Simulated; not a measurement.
# Ru2F6, PBEsol with spin-orbit coupling: a self-consistent calculation at fixed positions

Program: an electronic-structure code (development build), plane waves with its own PAW datasets. The cell is strained, with displaced atoms. It was generated, and needn't be a real material.

## Input

Lengths are in Å, energies in eV and positions fractional. Keys for the starting density, mixing and convergence are left out.

```yaml
crystal:
  lattice:
    - [-0.135509, -2.805732, 4.207614]
    - [2.402047, -1.526704, -4.21766]
    - [3.133026, 1.609676, 4.095647]
  atoms:
    - { symbol: Ru, position: [0.042292, 0.001136, 0.978141], spin: 2, spin_axis: [-0.67372, -0.39689, -0.62337] }
    - { symbol: Ru, position: [0.505986, 0.51435, 0.48807], spin: 2, spin_axis: [-0.67372, -0.39689, -0.62337] }
    - { symbol: F, position: [0.405534, 0.891931, 0.754309] }
    - { symbol: F, position: [0.101815, 0.257378, 0.759604] }
    - { symbol: F, position: [0.751661, 0.580339, 0.730681] }
    - { symbol: F, position: [0.578786, 0.107354, 0.24914] }
    - { symbol: F, position: [0.905941, 0.775555, 0.243626] }
    - { symbol: F, position: [0.277781, 0.427238, 0.249783] }
kpoints:
  mp_grid: { grid: [5, 4, 4], shift: [0.0, 0.5, 0.0] }
magnetization:
  noncollinear: true
  spin_orbit: true
scf:
  occupations: { method: fermi_dirac }
hamiltonian:
  pseudopotentials: { kind: paw_fr }
  xc: pbesol
total_charge: 1
basis:
  ecutwfc: 420
```

## Result

- Free energy: -16440.6576 eV per cell, -2055.0822 eV per atom (its zero depends on the PAW datasets)
- Energy extrapolated to zero smearing: -16440.5774 eV per cell
- Valence electrons: 73
- k-points at the start of the run: 80
- Spin: spinor wavefunctions
- Total spin moment of the cell: about (-2.8, -0.5, -0.2) μB

Electrons near each atom are the smooth valence density's integral over a sphere (radii in Å: Ru 1.40, F 0.96). The spheres may overlap, only waves up to 11 Å⁻¹ are summed, and the values aren't ionic charges. The spin moments are the program's own, under a smooth weight round each atom that overlaps its neighbours', so an atom can show some of a neighbour's spin and they needn't add up to the total.

| Atom | Electrons | Spin moment (x, y, z), μB |
|---|---|---|
| Ru 1 | 15.14 | -0.97, -0.14, -0.12 |
| Ru 2 | 15.31 | -1.04, -0.18, -0.03 |
| F 3 | 6.69 | -0.22, -0.03, -0.02 |
| F 4 | 6.66 | -0.19, -0.03, -0.02 |
| F 5 | 6.63 | -0.16, -0.02, -0.01 |
| F 6 | 6.59 | -0.11, -0.02, 0.00 |
| F 7 | 6.71 | -0.26, -0.04, -0.02 |
| F 8 | 6.69 | -0.22, -0.03, -0.01 |

Long-wave Fourier components of the smooth valence density, as its integral over the cell times exp(-iG·r), in electrons:

| h k l | d, Å | Re | Im |
|---|---|---|---|
| 0 0 1 | 4.646 | 0.00 | 0.70 |
| 1 -1 1 | 4.178 | -1.01 | -3.60 |
| 0 1 0 | 4.138 | -0.53 | 1.14 |
| 1 0 0 | 4.101 | -1.89 | -3.24 |
| 1 -1 0 | 3.824 | 23.8 | -2.71 |
| 1 0 1 | 3.618 | 22.9 | -0.60 |
| 0 1 -1 | 3.611 | 23.1 | -2.59 |
| 0 1 1 | 2.745 | 16.9 | -0.27 |
| 1 0 -1 | 2.720 | 15.6 | -6.19 |
| 1 -1 2 | 2.684 | 13.3 | 1.35 |
| 1 -2 1 | 2.540 | -2.44 | -0.70 |
| 2 -1 1 | 2.525 | 3.13 | -2.09 |
| 1 1 0 | 2.445 | 3.16 | -2.15 |
| 1 -1 -1 | 2.410 | -0.01 | -0.98 |

This state isn't known to be the ground state.
